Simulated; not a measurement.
# Na2O8V2Ca2, PBE +U: a self-consistent calculation at fixed positions

Program: an electronic-structure code (development build), plane waves with its own PAW datasets. The cell is disordered. It was generated, and needn't be a real material.

## Input

Lengths are in Å, energies in eV and positions fractional. Keys for the starting density, mixing and convergence are left out.

```yaml
crystal:
  lattice:
    - [5.143575, -0.210167, -0.351043]
    - [-0.230326, 6.836199, -0.313394]
    - [0.102333, 0.430949, 6.276757]
  atoms:
    - { symbol: Na, position: [0.528425, 0.3824, 0.989538], spin: 0.0 }
    - { symbol: Na, position: [0.789655, 0.321503, 0.422261], spin: 0.0 }
    - { symbol: O, position: [0.134508, 0.829904, 0.676947], spin: 0.0 }
    - { symbol: O, position: [0.519071, 0.740565, 0.234802], spin: 0.0 }
    - { symbol: O, position: [0.480346, 0.967652, 0.779966], spin: 0.0 }
    - { symbol: O, position: [0.919738, 0.95209, 0.404114], spin: 0.0 }
    - { symbol: O, position: [0.406975, 0.532409, 0.394249], spin: 0.0 }
    - { symbol: O, position: [0.388367, 0.130503, 0.25687], spin: 0.0 }
    - { symbol: O, position: [0.633506, 0.986255, 0.17907], spin: 0.0 }
    - { symbol: O, position: [0.564482, 0.962451, 0.456743], spin: 0.0 }
    - { symbol: V, position: [0.697937, 0.6883, 0.661602], spin: 2.0 }
    - { symbol: V, position: [0.287879, 0.226553, 0.590762], spin: -2.0 }
    - { symbol: Ca, position: [0.061148, 0.627166, 0.107898], spin: 0.0 }
    - { symbol: Ca, position: [0.021448, 0.083548, 0.98276], spin: 0.0 }
kpoints:
  mp_grid: { grid: [4, 3, 3], shift: [0.5, 0.5, 0.5] }
magnetization:
  spin_polarized: true
scf:
  occupations: { method: gaussian, width: 0.2279 }
  lower_state_search: "off"
hamiltonian:
  pseudopotentials: { kind: paw }
  xc: pbe
  hubbard:
    projectors: all-electron-ortho-atomic
    sites: [{ species: V, l: d, u_eff: 2.55 }]
basis:
  ecutwfc: 420
```

## Result

- Free energy: -16946.0384 eV per cell, -1210.4313 eV per atom (its zero depends on the PAW datasets)
- Energy extrapolated to zero smearing: -16945.9606 eV per cell
- Valence electrons: 112
- k-points at the start of the run: 18
- Spin: collinear
- Total spin moment of the cell: about 0.8 μB

Electrons near each atom are the smooth valence density's integral over a sphere (radii in Å: Na 1.40, O 0.95, V 1.40, Ca 1.40). The spheres may overlap, only waves up to 11 Å⁻¹ are summed, and the values aren't ionic charges. The spin moments are the program's own, from other spheres that don't overlap.

| Atom | Electrons | Spin moment, μB |
|---|---|---|
| Na 1 | 8.38 | 0.00 |
| Na 2 | 8.35 | -0.01 |
| O 3 | 5.34 | -0.23 |
| O 4 | 5.38 | 0.08 |
| O 5 | 5.37 | -0.27 |
| O 6 | 5.33 | 0.44 |
| O 7 | 5.47 | 0.01 |
| O 8 | 5.47 | 0.18 |
| O 9 | 5.38 | 0.22 |
| O 10 | 5.33 | 0.35 |
| V 11 | 11.54 | 2.43 |
| V 12 | 11.61 | -2.41 |
| Ca 13 | 8.34 | 0.01 |
| Ca 14 | 8.41 | -0.03 |

Long-wave Fourier components of the smooth valence density, as its integral over the cell times exp(-iG·r), in electrons:

| h k l | d, Å | Re | Im |
|---|---|---|---|
| 0 1 0 | 6.829 | 11.9 | 0.43 |
| 0 0 1 | 6.282 | -13.2 | -5.47 |
| 1 0 0 | 5.139 | -16.8 | 2.65 |
| 0 1 1 | 4.666 | -6.04 | 1.53 |
| 0 1 -1 | 4.582 | 0.81 | -0.38 |
| 1 -1 0 | 4.252 | 12.0 | -4.66 |
| 1 0 -1 | 4.085 | 2.64 | -5.94 |
| 1 1 0 | 3.975 | -7.79 | 0.68 |
| 1 0 1 | 3.878 | 9.81 | 0.03 |
| 1 -1 -1 | 3.615 | -15.3 | -14.6 |
| 1 -1 1 | 3.434 | 6.08 | 9.04 |
| 0 2 0 | 3.414 | -2.16 | -3.82 |
| 1 1 -1 | 3.406 | 0.37 | 12.3 |
| 1 1 1 | 3.314 | 17.4 | -0.74 |

This state isn't known to be the ground state.
